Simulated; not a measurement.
# H6FeNb, PBE: a self-consistent calculation at fixed positions

Program: an electronic-structure code (development build), plane waves with its own PAW datasets. The cell is a known structure type with other elements put in, then strained and with its atoms displaced. It was generated, and needn't be a real material.

## Input

Lengths are in Å, energies in eV and positions fractional. Keys for the starting density, mixing and convergence are left out.

```yaml
crystal:
  lattice:
    - [4.911648, 0.079287, -0.001194]
    - [-2.387159, 4.166677, -0.037368]
    - [-2.433969, 1.324525, 4.140717]
  atoms:
    - { symbol: H, position: [0.320676, 0.231622, 0.269991] }
    - { symbol: H, position: [0.752832, 0.833475, 0.254557] }
    - { symbol: H, position: [0.185089, 0.684002, 0.238596] }
    - { symbol: H, position: [0.674404, 0.739018, 0.743517] }
    - { symbol: H, position: [0.245519, 0.163179, 0.745242] }
    - { symbol: H, position: [0.840686, 0.335352, 0.756291] }
    - { symbol: Fe, position: [0.996882, 0.001169, 0.001794] }
    - { symbol: Nb, position: [0.499267, 0.512956, 0.485484] }
kpoints:
  mp_grid: { grid: [5, 5, 4], shift: [0.0, 0.5, 0.5] }
magnetization:
  spin_polarized: false
scf:
  occupations: { method: fermi_dirac }
  lower_state_search: "off"
hamiltonian:
  pseudopotentials: { kind: paw }
  xc: pbe
basis:
  ecutwfc: 420
```

## Result

- Free energy: -9122.6191 eV per cell, -1140.3274 eV per atom (its zero depends on the PAW datasets)
- Energy extrapolated to zero smearing: -9122.5001 eV per cell
- Valence electrons: 35
- k-points at the start of the run: 50
- Spin: not polarised

Electrons near each atom are the smooth valence density's integral over a sphere (radii in Å: H 0.66, Fe 1.40, Nb 1.40). The spheres may overlap, only waves up to 11 Å⁻¹ are summed, and the values aren't ionic charges.

| Atom | Electrons |
|---|---|
| H 1 | 0.72 |
| H 2 | 0.71 |
| H 3 | 0.73 |
| H 4 | 0.73 |
| H 5 | 0.67 |
| H 6 | 0.69 |
| Fe 7 | 15.45 |
| Nb 8 | 11.33 |

Long-wave Fourier components of the smooth valence density, as its integral over the cell times exp(-iG·r), in electrons:

| h k l | d, Å | Re | Im |
|---|---|---|---|
| 0 0 1 | 4.152 | 4.33 | -0.93 |
| 1 0 0 | 4.054 | 4.50 | 0.14 |
| 0 1 0 | 4.005 | 4.59 | 0.65 |
| 1 -1 -1 | 3.953 | 4.15 | 0.52 |
| 1 0 -1 | 3.555 | 21.4 | -0.34 |
| 1 -1 0 | 3.486 | 21.0 | 0.91 |
| 0 1 1 | 3.456 | 20.9 | -0.29 |
| 0 1 -1 | 2.524 | 14.5 | -0.67 |
| 1 0 1 | 2.511 | 14.6 | 0.69 |
| 1 -1 -2 | 2.487 | 14.4 | -0.11 |
| 1 1 0 | 2.469 | 13.8 | -0.52 |
| 2 -1 -1 | 2.455 | 13.9 | 0.68 |
| 1 -2 -1 | 2.401 | 13.3 | 0.99 |
| 1 0 -2 | 2.165 | 4.62 | 1.22 |

This state isn't known to be the ground state.
